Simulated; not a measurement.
# Cl8Na6Mn, PBE: a self-consistent calculation at fixed positions

Program: an electronic-structure code (development build), plane waves with its own PAW datasets. The cell is strained, with displaced atoms. It was generated, and needn't be a real material.

## Input

Lengths are in Å, energies in eV and positions fractional. Keys for the starting density, mixing and convergence are left out.

```yaml
crystal:
  lattice:
    - [-0.037011, 5.778532, 5.617023]
    - [6.031931, -0.111198, 5.691209]
    - [5.782747, 5.603535, 0.137986]
  atoms:
    - { symbol: Cl, position: [0.254701, 0.25889, 0.24381] }
    - { symbol: Cl, position: [0.772655, 0.74847, 0.723014] }
    - { symbol: Na, position: [0.521035, 0.993223, 0.001912] }
    - { symbol: Na, position: [0.507633, 0.002923, 0.49875] }
    - { symbol: Na, position: [0.006106, 0.497947, 0.494714] }
    - { symbol: Na, position: [0.991986, 0.506616, 0.984615] }
    - { symbol: Na, position: [0.512515, 0.489645, 0.003376] }
    - { symbol: Na, position: [0.997416, 0.985876, 0.504444] }
    - { symbol: Cl, position: [0.780339, 0.223087, 0.214136] }
    - { symbol: Cl, position: [0.220144, 0.788195, 0.219836] }
    - { symbol: Cl, position: [0.227205, 0.778357, 0.797453] }
    - { symbol: Cl, position: [0.781423, 0.22326, 0.778099] }
    - { symbol: Cl, position: [0.214464, 0.250658, 0.768608] }
    - { symbol: Cl, position: [0.750384, 0.759685, 0.248808] }
    - { symbol: Mn, position: [0.991285, 0.983989, 0.030135] }
kpoints:
  mp_grid: { grid: [3, 3, 3], shift: [0.5, 0.5, 0.0] }
magnetization:
  spin_polarized: false
scf:
  occupations: { method: fermi_dirac }
  lower_state_search: "off"
hamiltonian:
  pseudopotentials: { kind: paw }
  xc: pbe
basis:
  ecutwfc: 420
```

## Result

- Free energy: -21475.2208 eV per cell, -1431.6814 eV per atom (its zero depends on the PAW datasets)
- Energy extrapolated to zero smearing: -21475.0830 eV per cell
- Valence electrons: 125
- k-points at the start of the run: 14
- Spin: not polarised

Electrons near each atom are the smooth valence density's integral over a sphere (radii in Å: Cl 1.28, Na 1.40, Mn 1.40). The spheres may overlap, only waves up to 11 Å⁻¹ are summed, and the values aren't ionic charges.

| Atom | Electrons |
|---|---|
| Cl 1 | 6.23 |
| Cl 2 | 6.25 |
| Na 3 | 8.20 |
| Na 4 | 8.21 |
| Na 5 | 8.24 |
| Na 6 | 8.22 |
| Na 7 | 8.22 |
| Na 8 | 8.23 |
| Cl 9 | 6.23 |
| Cl 10 | 6.23 |
| Cl 11 | 6.21 |
| Cl 12 | 6.21 |
| Cl 13 | 6.19 |
| Cl 14 | 6.20 |
| Mn 15 | 13.97 |

Long-wave Fourier components of the smooth valence density, as its integral over the cell times exp(-iG·r), in electrons:

| h k l | d, Å | Re | Im |
|---|---|---|---|
| 0 1 0 | 6.796 | 18.2 | 1.81 |
| 1 0 0 | 6.683 | 20.2 | 3.06 |
| 1 1 1 | 6.635 | 20.6 | -2.03 |
| 0 0 1 | 6.423 | 18.6 | -2.32 |
| 0 1 1 | 5.917 | -1.58 | -3.72 |
| 1 0 1 | 5.741 | -2.09 | 0.86 |
| 1 1 0 | 5.582 | -2.73 | 3.73 |
| 1 -1 0 | 4.226 | -1.41 | -0.26 |
| 1 2 1 | 4.138 | -1.64 | -0.71 |
| 2 1 1 | 4.028 | -1.91 | -4.60 |
| 1 1 2 | 4.022 | -0.92 | -1.49 |
| 1 0 -1 | 3.987 | -2.09 | 0.00 |
| 0 1 -1 | 3.977 | -2.43 | 2.63 |
| 0 2 1 | 3.623 | 9.39 | 0.41 |

This state isn't known to be the ground state.
